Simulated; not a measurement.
# N2As4, B3LYP: a self-consistent calculation at fixed positions

Program: an electronic-structure code (development build), plane waves with its own PAW datasets. The cell is a known structure type with other elements put in, then strained and with its atoms displaced. It was generated, and needn't be a real material.

## Input

Lengths are in Å, energies in eV and positions fractional. Keys for the starting density, mixing and convergence are left out.

```yaml
crystal:
  lattice:
    - [5.43266, -0.069306, -0.055759]
    - [-0.079277, 6.20114, 0.040557]
    - [-0.031042, 0.019739, 2.915262]
  atoms:
    - { symbol: "N", position: [0.978465, 0.004023, 0.01518] }
    - { symbol: "N", position: [0.528544, 0.46926, 0.425855] }
    - { symbol: As, position: [0.166214, 0.383622, 0.030136] }
    - { symbol: As, position: [0.837026, 0.602156, 0.073113] }
    - { symbol: As, position: [0.609567, 0.175403, 0.454363] }
    - { symbol: As, position: [0.327663, 0.849212, 0.358249] }
kpoints:
  mp_grid: { grid: [2, 2, 4], shift: [0, 0, 0] }
magnetization:
  spin_polarized: false
scf:
  occupations: { method: methfessel_paxton, width: 0.0607 }
hamiltonian:
  pseudopotentials: { kind: paw }
  xc: b3lyp
basis:
  ecutwfc: 420
```

## Result

The hybrid ran on the mesh above. Its free energy and density were then corrected to a 4×3×6 mesh, by adding the change that a BLYP run showed between the two meshes.

- Free energy: -20224.3590 eV per cell, -3370.7265 eV per atom (its zero depends on the PAW datasets)
- Valence electrons: 70
- k-points at the start of the run: 12
- Spin: not polarised

Electrons near each atom are the smooth valence density's integral over a sphere (radii in Å: N 1.02, As 1.40). The spheres may overlap, only waves up to 11 Å⁻¹ are summed, and the values aren't ionic charges.

| Atom | Electrons |
|---|---|
| N 1 | 4.34 |
| N 2 | 4.76 |
| As 3 | 13.96 |
| As 4 | 14.03 |
| As 5 | 14.15 |
| As 6 | 13.77 |

Long-wave Fourier components of the smooth valence density, as its integral over the cell times exp(-iG·r), in electrons:

| h k l | d, Å | Re | Im |
|---|---|---|---|
| 0 1 0 | 6.199 | -6.68 | -2.97 |
| 1 0 0 | 5.430 | -2.76 | -1.95 |
| 1 -1 0 | 4.137 | -11.2 | -7.28 |
| 1 1 0 | 4.035 | -6.21 | 0.68 |
| 0 2 0 | 3.100 | 1.44 | 2.87 |
| 0 0 1 | 2.915 | 3.18 | -18.2 |
| 1 -2 0 | 2.722 | -20.4 | 1.00 |
| 2 0 0 | 2.715 | -6.41 | -1.46 |
| 1 2 0 | 2.663 | 35.3 | 1.80 |
| 0 1 1 | 2.651 | -10.5 | 2.75 |
| 0 1 -1 | 2.625 | -19.4 | 2.28 |
| 1 0 -1 | 2.591 | 25.6 | -4.62 |
| 1 0 1 | 2.546 | 20.6 | 1.98 |
| 2 -1 0 | 2.511 | 28.0 | 7.15 |

This state isn't known to be the ground state.
